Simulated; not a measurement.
# Sb2P2O10, PBE: a self-consistent calculation at fixed positions

Program: an electronic-structure code (development build), plane waves with its own PAW datasets. The cell is a slab in vacuum. It was generated, and needn't be a real material.

## Input

Lengths are in Å, energies in eV and positions fractional. Keys for the starting density, mixing and convergence are left out.

```yaml
crystal:
  lattice:
    - [5.438254, 0.0, 0.0]
    - [-1.770124, 7.020782, 0.0]
    - [0.0, 0.0, 20.76662259]
  atoms:
    - { symbol: Sb, position: [0.142059, 0.129554, 0.49908737] }
    - { symbol: Sb, position: [0.155326, 0.65283, 0.49985106] }
    - { symbol: P, position: [0.707869, 0.802067, 0.42541608] }
    - { symbol: P, position: [0.576877, 0.481504, 0.57615795] }
    - { symbol: O, position: [0.35568, 0.599253, 0.57560884] }
    - { symbol: O, position: [0.495517, 0.30179, 0.52894787] }
    - { symbol: O, position: [0.921924, 0.681406, 0.42577793] }
    - { symbol: O, position: [0.786632, 0.972513, 0.46703644] }
    - { symbol: O, position: [0.434228, 0.661659, 0.4403973] }
    - { symbol: O, position: [0.992314, 0.151292, 0.58770124] }
    - { symbol: O, position: [0.842068, 0.60925, 0.5601858] }
    - { symbol: O, position: [0.297626, 0.125902, 0.41229876] }
    - { symbol: O, position: [0.238197, 0.914906, 0.52325152] }
    - { symbol: O, position: [0.023695, 0.355498, 0.47907953] }
kpoints:
  mp_grid: { grid: [4, 3, 1], shift: [0.0, 0.0, 0.0] }
magnetization:
  spin_polarized: false
scf:
  occupations: { method: fermi_dirac }
hamiltonian:
  pseudopotentials: { kind: paw }
  xc: pbe
basis:
  ecutwfc: 420
efield:
  axis: 3
  dipole_correction: true
```

## Result

- Free energy: -20142.8130 eV per cell, -1438.7724 eV per atom (its zero depends on the PAW datasets)
- Energy extrapolated to zero smearing: -20142.6353 eV per cell
- Valence electrons: 100
- k-points at the start of the run: 7
- Spin: not polarised

Electrons near each atom are the smooth valence density's integral over a sphere (radii in Å: Sb 1.40, P 1.39, O 0.95). The spheres may overlap, only waves up to 11 Å⁻¹ are summed, and the values aren't ionic charges.

| Atom | Electrons |
|---|---|
| Sb 1 | 13.94 |
| Sb 2 | 13.70 |
| P 3 | 7.72 |
| P 4 | 7.32 |
| O 5 | 5.79 |
| O 6 | 5.76 |
| O 7 | 5.79 |
| O 8 | 5.91 |
| O 9 | 5.84 |
| O 10 | 5.38 |
| O 11 | 5.85 |
| O 12 | 5.42 |
| O 13 | 5.85 |
| O 14 | 5.62 |

Long-wave Fourier components of the smooth valence density, as the integral over the cell of the density times exp(-iG·r), in electrons:

| h k l | d, Å | Re | Im |
|---|---|---|---|
| 0 0 1 | 20.767 | -93.5 | -0.05 |
| 0 0 2 | 10.383 | 76.1 | 0.15 |
| 0 1 0 | 7.021 | -2.88 | 6.38 |
| 0 0 3 | 6.922 | -52.7 | -0.32 |
| 0 1 1 | 6.651 | 5.85 | -10.3 |
| 0 1 -1 | 6.651 | -0.90 | -1.39 |
| 0 1 2 | 5.816 | -7.12 | 11.9 |
| 0 1 -2 | 5.816 | 4.48 | -3.35 |
| 1 0 0 | 5.273 | 15.4 | -20.0 |
| 0 0 4 | 5.192 | 29.4 | 0.51 |
| 1 0 1 | 5.111 | -14.9 | 19.7 |
| 1 0 -1 | 5.111 | -15.3 | 19.5 |
| 0 1 3 | 4.929 | 6.23 | -10.6 |
| 0 1 -3 | 4.929 | -7.14 | 6.93 |

This state isn't known to be the ground state.
